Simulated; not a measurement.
# YbF2Pr2, revPBE with spin-orbit coupling: a self-consistent calculation at fixed positions

Program: an electronic-structure code (development build), plane waves with its own PAW datasets. The cell is a known structure type with other elements put in, at an estimated volume. It was generated, and needn't be a real material.

## Input

Lengths are in Å, energies in eV and positions fractional. Keys for the starting density, mixing and convergence are left out.

```yaml
crystal:
  lattice:
    - [2.26795723, 3.92821572, 0.0]
    - [-2.26795723, 3.92821572, 0.0]
    - [0.0, 0.0, 7.672738]
  atoms:
    - { symbol: Yb, position: [0.0, 0.0, 0.0], spin: 1, spin_axis: [-0.44993, -0.43881, 0.77782] }
    - { symbol: F, position: [0.33333, 0.33334, 0.2585] }
    - { symbol: F, position: [0.66667, 0.66666, 0.7415] }
    - { symbol: Pr, position: [0.33333, 0.33334, 0.6323], spin: 2, spin_axis: [-0.44993, -0.43881, 0.77782] }
    - { symbol: Pr, position: [0.66667, 0.66666, 0.3677], spin: 2, spin_axis: [-0.44993, -0.43881, 0.77782] }
kpoints:
  mp_grid: { grid: [5, 5, 3], shift: [0.0, 0.0, 0.5] }
magnetization:
  noncollinear: true
  spin_orbit: true
scf:
  occupations: { method: fermi_dirac }
hamiltonian:
  pseudopotentials: { kind: paw_fr }
  xc: revpbe
basis:
  ecutwfc: 420
```

## Result

- Free energy: -29337.5639 eV per cell, -5867.5128 eV per atom (its zero depends on the PAW datasets)
- Energy extrapolated to zero smearing: -29337.3551 eV per cell
- Valence electrons: 64
- k-points at the start of the run: 38
- Spin: spinor wavefunctions
- Total spin moment of the cell: about (-3.0, -5.3, -0.1) μB

Electrons near each atom are the smooth valence density's integral over a sphere (radii in Å: Yb 1.40, F 0.96, Pr 1.40). The spheres may overlap, only waves up to 11 Å⁻¹ are summed, and the values aren't ionic charges. The spin moments are the program's own, under a smooth weight round each atom that overlaps its neighbours', so an atom can show some of a neighbour's spin and they needn't add up to the total.

| Atom | Electrons | Spin moment (x, y, z), μB |
|---|---|---|
| Yb 1 | 21.90 | -0.01, -0.02, 0.00 |
| F 2 | 6.64 | -0.01, -0.03, 0.00 |
| F 3 | 6.64 | -0.01, -0.03, 0.00 |
| Pr 4 | 10.49 | -1.12, -1.96, -0.04 |
| Pr 5 | 10.49 | -1.12, -1.96, -0.04 |

Long-wave Fourier components of the smooth valence density, as its integral over the cell times exp(-iG·r), in electrons:

| h k l | d, Å | Re | Im |
|---|---|---|---|
| 0 0 1 | 7.673 | 6.40 | 0.00 |
| 0 1 0 | 3.928 | 5.06 | 0.00 |
| 1 0 0 | 3.928 | 5.07 | 0.00 |
| 1 1 0 | 3.928 | 5.07 | 0.00 |
| 0 0 2 | 3.836 | 5.38 | 0.00 |
| 0 1 1 | 3.497 | 21.2 | 0.00 |
| 0 1 -1 | 3.497 | 23.9 | 0.00 |
| 1 0 1 | 3.497 | 21.1 | 0.00 |
| 1 0 -1 | 3.497 | 24.0 | 0.00 |
| 1 1 1 | 3.497 | 24.0 | 0.00 |
| 1 1 -1 | 3.497 | 21.1 | 0.00 |
| 0 1 2 | 2.745 | 13.5 | 0.00 |
| 0 1 -2 | 2.745 | 28.9 | 0.00 |
| 1 0 2 | 2.745 | 13.5 | 0.00 |

This state isn't known to be the ground state. An open f shell has many self-consistent states, and a run often ends in a higher one.
